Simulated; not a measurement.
# Re2I2F2, PBE0: a self-consistent calculation at fixed positions

Program: an electronic-structure code (development build), plane waves with its own PAW datasets. The cell is a known structure type with other elements put in, at an estimated volume. It was generated, and needn't be a real material.

## Input

Lengths are in Å, energies in eV and positions fractional. Keys for the starting density, mixing and convergence are left out.

```yaml
crystal:
  lattice:
    - [3.96874283, 0.0, 0.0]
    - [0.0, 3.96874283, 0.0]
    - [0.0, 0.0, 8.24206883]
  atoms:
    - { symbol: Re, position: [0.25, 0.25, 0.16392], spin: 2.0 }
    - { symbol: Re, position: [0.75, 0.75, 0.83608], spin: -2.0 }
    - { symbol: I, position: [0.25, 0.25, 0.66297], spin: 0.0 }
    - { symbol: I, position: [0.75, 0.75, 0.33703], spin: 0.0 }
    - { symbol: F, position: [0.75, 0.25, 0.0], spin: 0.0 }
    - { symbol: F, position: [0.25, 0.75, 0.0], spin: 0.0 }
kpoints:
  mp_grid: { grid: [5, 5, 3], shift: [0, 0, 0] }
magnetization:
  spin_polarized: true
scf:
  occupations: { method: fermi_dirac }
hamiltonian:
  pseudopotentials: { kind: paw }
  xc: pbe0
basis:
  ecutwfc: 420
```

## Result

- Free energy: -38375.8008 eV per cell, -6395.9668 eV per atom (its zero depends on the PAW datasets)
- Energy extrapolated to zero smearing: -38375.8007 eV per cell
- Valence electrons: 78
- k-points at the start of the run: 12
- Spin: collinear
- Total spin moment of the cell: about 0.0 μB

Electrons near each atom are the smooth valence density's integral over a sphere (radii in Å: Re 1.40, I 1.40, F 0.96). The spheres may overlap, only waves up to 11 Å⁻¹ are summed, and the values aren't ionic charges. The spin moments are the program's own, from other spheres that don't overlap.

| Atom | Electrons | Spin moment, μB |
|---|---|---|
| Re 1 | 12.98 | 3.24 |
| Re 2 | 12.98 | -3.24 |
| I 3 | 15.12 | -0.11 |
| I 4 | 15.12 | 0.11 |
| F 5 | 6.74 | 0.00 |
| F 6 | 6.74 | 0.00 |

Long-wave Fourier components of the smooth valence density, as its integral over the cell times exp(-iG·r), in electrons:

| h k l | d, Å | Re | Im |
|---|---|---|---|
| 0 0 1 | 8.242 | 11.2 | 0.00 |
| 0 0 2 | 4.121 | -9.32 | 0.00 |
| 0 1 1 | 3.576 | 3.42 | 0.00 |
| 0 1 -1 | 3.576 | -3.42 | 0.00 |
| 1 0 1 | 3.576 | 3.42 | 0.00 |
| 1 0 -1 | 3.576 | -3.42 | 0.00 |
| 0 1 2 | 2.859 | -30.9 | 0.00 |
| 0 1 -2 | 2.859 | 30.9 | 0.00 |
| 1 0 2 | 2.859 | -30.9 | 0.00 |
| 1 0 -2 | 2.859 | 30.9 | 0.00 |
| 1 1 0 | 2.806 | -23.7 | 0.00 |
| 1 -1 0 | 2.806 | 23.7 | 0.00 |
| 0 0 3 | 2.747 | 14.0 | 0.00 |
| 1 1 1 | 2.657 | 12.2 | 0.00 |

This state isn't known to be the ground state.
